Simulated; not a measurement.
# Si2Ir2Tb, PBE: a self-consistent calculation at fixed positions

Program: an electronic-structure code (development build), plane waves with its own PAW datasets. The cell is a slab in vacuum. It was generated, and needn't be a real material.

## Input

Lengths are in Å, energies in eV and positions fractional. Keys for the starting density, mixing and convergence are left out.

```yaml
crystal:
  lattice:
    - [5.730022, 0.0, 0.0]
    - [1.487879, -3.870453, 0.0]
    - [0.0, 0.0, 15.884769]
  atoms:
    - { symbol: Si, position: [0.310297, 0.353165, 0.058595] }
    - { symbol: Si, position: [0.920015, 0.538877, 0.125165] }
    - { symbol: Ir, position: [0.672689, 0.108076, 0.144161] }
    - { symbol: Ir, position: [0.55959, 0.723548, 0.020201] }
    - { symbol: Tb, position: [0.266296, 0.871879, 0.22117] }
kpoints:
  mp_grid: { grid: [4, 5, 1], shift: [0.5, 0.0, 0.0] }
magnetization:
  spin_polarized: false
scf:
  occupations: { method: fermi_dirac }
  lower_state_search: "off"
hamiltonian:
  pseudopotentials: { kind: paw }
  xc: pbe
basis:
  ecutwfc: 420
```

## Result

- Free energy: -35079.2133 eV per cell, -7015.8427 eV per atom (its zero depends on the PAW datasets)
- Energy extrapolated to zero smearing: -35078.7226 eV per cell
- Valence electrons: 61
- k-points at the start of the run: 10
- Spin: not polarised

Electrons near each atom are the smooth valence density's integral over a sphere (radii in Å: Si 1.40, Ir 1.40, Tb 1.40). The spheres may overlap, only waves up to 11 Å⁻¹ are summed, and the values aren't ionic charges.

| Atom | Electrons |
|---|---|
| Si 1 | 3.49 |
| Si 2 | 3.59 |
| Ir 3 | 16.00 |
| Ir 4 | 15.75 |
| Tb 5 | 16.77 |

Long-wave Fourier components of the smooth valence density, as the integral over the cell of the density times exp(-iG·r), in electrons:

| h k l | d, Å | Re | Im |
|---|---|---|---|
| 0 0 1 | 15.885 | 36.5 | -37.5 |
| 0 0 2 | 7.942 | -2.36 | -31.1 |
| 1 0 0 | 5.348 | -20.1 | 1.14 |
| 0 0 3 | 5.295 | -8.86 | -1.89 |
| 1 0 1 | 5.069 | -20.9 | 15.6 |
| 1 0 -1 | 5.069 | -11.9 | 1.33 |
| 1 0 2 | 4.436 | -2.60 | 22.0 |
| 1 0 -2 | 4.436 | -16.5 | 5.54 |
| 0 0 4 | 3.971 | 8.56 | 7.17 |
| 0 1 0 | 3.870 | 14.2 | 13.1 |
| 1 1 0 | 3.862 | 5.91 | -9.12 |
| 1 0 3 | 3.763 | 10.7 | 5.00 |
| 1 0 -3 | 3.763 | -22.4 | -4.69 |
| 0 1 1 | 3.760 | 8.34 | -6.88 |

This state isn't known to be the ground state. Spin polarisation was switched off, and a magnetic state may lie much lower.
